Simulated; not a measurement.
# Si2Ru3Er, PBE: a self-consistent calculation at fixed positions

Program: an electronic-structure code (development build), plane waves with its own PAW datasets. The cell is a known structure type with other elements put in, then strained and with its atoms displaced. It was generated, and needn't be a real material.

## Input

Lengths are in Å, energies in eV and positions fractional. Keys for the starting density, mixing and convergence are left out.

```yaml
crystal:
  lattice:
    - [3.039271, 5.013757, 0.05881]
    - [-2.680769, 4.806776, 0.038213]
    - [0.011367, 0.030913, 3.250274]
  atoms:
    - { symbol: Si, position: [0.315462, 0.33529, 0.02405] }
    - { symbol: Si, position: [0.663656, 0.692437, 0.013543] }
    - { symbol: Ru, position: [0.505578, 0.486639, 0.504009], spin: 2.0 }
    - { symbol: Ru, position: [0.49474, 0.008107, 0.497314], spin: -2.0 }
    - { symbol: Ru, position: [0.001876, 0.495891, 0.51034], spin: 2.0 }
    - { symbol: Er, position: [0.996031, 0.999708, 0.011523], spin: -3.0 }
kpoints:
  mp_grid: { grid: [4, 4, 6], shift: [0.5, 0.0, 0.5] }
magnetization:
  spin_polarized: true
scf:
  occupations: { method: fermi_dirac }
hamiltonian:
  pseudopotentials: { kind: paw }
  xc: pbe
basis:
  ecutwfc: 420
```

## Result

- Free energy: -30997.4947 eV per cell, -5166.2491 eV per atom (its zero depends on the PAW datasets)
- Energy extrapolated to zero smearing: -30997.3945 eV per cell
- Valence electrons: 78
- k-points at the start of the run: 48
- Spin: collinear
- Total spin moment of the cell: about -2.7 μB

Electrons near each atom are the smooth valence density's integral over a sphere (radii in Å: Si 1.40, Ru 1.40, Er 1.40). The spheres may overlap, only waves up to 11 Å⁻¹ are summed, and the values aren't ionic charges. The spin moments are the program's own, from other spheres that don't overlap.

| Atom | Electrons | Spin moment, μB |
|---|---|---|
| Si 1 | 4.71 | 0.00 |
| Si 2 | 4.51 | 0.00 |
| Ru 3 | 15.51 | -0.02 |
| Ru 4 | 15.86 | -0.01 |
| Ru 5 | 15.62 | -0.02 |
| Er 6 | 19.89 | -2.64 |

Long-wave Fourier components of the smooth valence density, as its integral over the cell times exp(-iG·r), in electrons:

| h k l | d, Å | Re | Im |
|---|---|---|---|
| 1 0 0 | 5.096 | 2.83 | 0.16 |
| 1 1 0 | 4.900 | 2.16 | 1.26 |
| 0 1 0 | 4.784 | 3.09 | -1.87 |
| 0 0 1 | 3.250 | -13.3 | -0.71 |
| 2 1 0 | 2.928 | 6.59 | 0.82 |
| 1 -1 0 | 2.854 | 6.37 | -0.87 |
| 1 0 1 | 2.759 | 21.7 | 0.03 |
| 1 2 0 | 2.751 | 6.25 | -0.03 |
| 1 1 1 | 2.732 | 21.5 | -1.13 |
| 1 0 -1 | 2.721 | 21.6 | 0.75 |
| 0 1 1 | 2.693 | 21.3 | -0.34 |
| 1 1 -1 | 2.685 | 21.0 | 0.94 |
| 0 1 -1 | 2.683 | 21.3 | 3.28 |
| 2 0 0 | 2.548 | 36.5 | 0.32 |

This state isn't known to be the ground state. An open f shell has many self-consistent states, and a run often ends in a higher one.
